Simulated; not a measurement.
# P2In2, PBE: a self-consistent calculation at fixed positions

Program: an electronic-structure code (development build), plane waves with its own PAW datasets. The cell is a slab in vacuum. It was generated, and needn't be a real material.

## Input

Lengths are in Å, energies in eV and positions fractional. Keys for the starting density, mixing and convergence are left out.

```yaml
crystal:
  lattice:
    - [2.856634, 0.0, 0.0]
    - [0.112857, 5.090144, 0.0]
    - [0.0, 0.0, 16.175595]
  atoms:
    - { symbol: P, position: [0.11594, 0.95601, 0.23515] }
    - { symbol: P, position: [0.824064, 0.462149, 0.076349] }
    - { symbol: In, position: [0.009045, 0.993004, 0.080571] }
    - { symbol: In, position: [0.95673, 0.441755, 0.236005] }
kpoints:
  mp_grid: { grid: [6, 4, 1], shift: [0.0, 0.0, 0.0] }
magnetization:
  spin_polarized: false
scf:
  occupations: { method: fermi_dirac }
  lower_state_search: "off"
hamiltonian:
  pseudopotentials: { kind: paw }
  xc: pbe
basis:
  ecutwfc: 420
```

## Result

- Free energy: -12704.9899 eV per cell, -3176.2475 eV per atom (its zero depends on the PAW datasets)
- Energy extrapolated to zero smearing: -12704.9566 eV per cell
- Valence electrons: 36
- k-points at the start of the run: 14
- Spin: not polarised

Electrons near each atom are the smooth valence density's integral over a sphere (radii in Å: P 1.39, In 1.40). The spheres may overlap, only waves up to 11 Å⁻¹ are summed, and the values aren't ionic charges.

| Atom | Electrons |
|---|---|
| P 1 | 4.38 |
| P 2 | 4.36 |
| In 3 | 11.64 |
| In 4 | 11.60 |

Long-wave Fourier components of the smooth valence density, as its integral over the cell times exp(-iG·r), in electrons:

| h k l | d, Å | Re | Im |
|---|---|---|---|
| 0 0 1 | 16.176 | 17.0 | -25.8 |
| 0 0 2 | 8.088 | -7.16 | -16.5 |
| 0 0 3 | 5.392 | -2.74 | -0.46 |
| 0 1 0 | 5.090 | 0.64 | -3.12 |
| 0 1 1 | 4.855 | 2.56 | 2.24 |
| 0 1 -1 | 4.855 | 8.28 | -3.35 |
| 0 1 2 | 4.308 | 8.71 | -2.32 |
| 0 1 -2 | 4.308 | 10.1 | 7.12 |
| 0 0 4 | 4.044 | 6.34 | -6.80 |
| 0 1 3 | 3.701 | 3.83 | -11.5 |
| 0 1 -3 | 3.701 | -0.57 | 12.7 |
| 0 0 5 | 3.235 | -3.75 | -15.0 |
| 0 1 4 | 3.166 | -7.39 | -9.41 |
| 0 1 -4 | 3.166 | -8.72 | 5.06 |

This state isn't known to be the ground state.
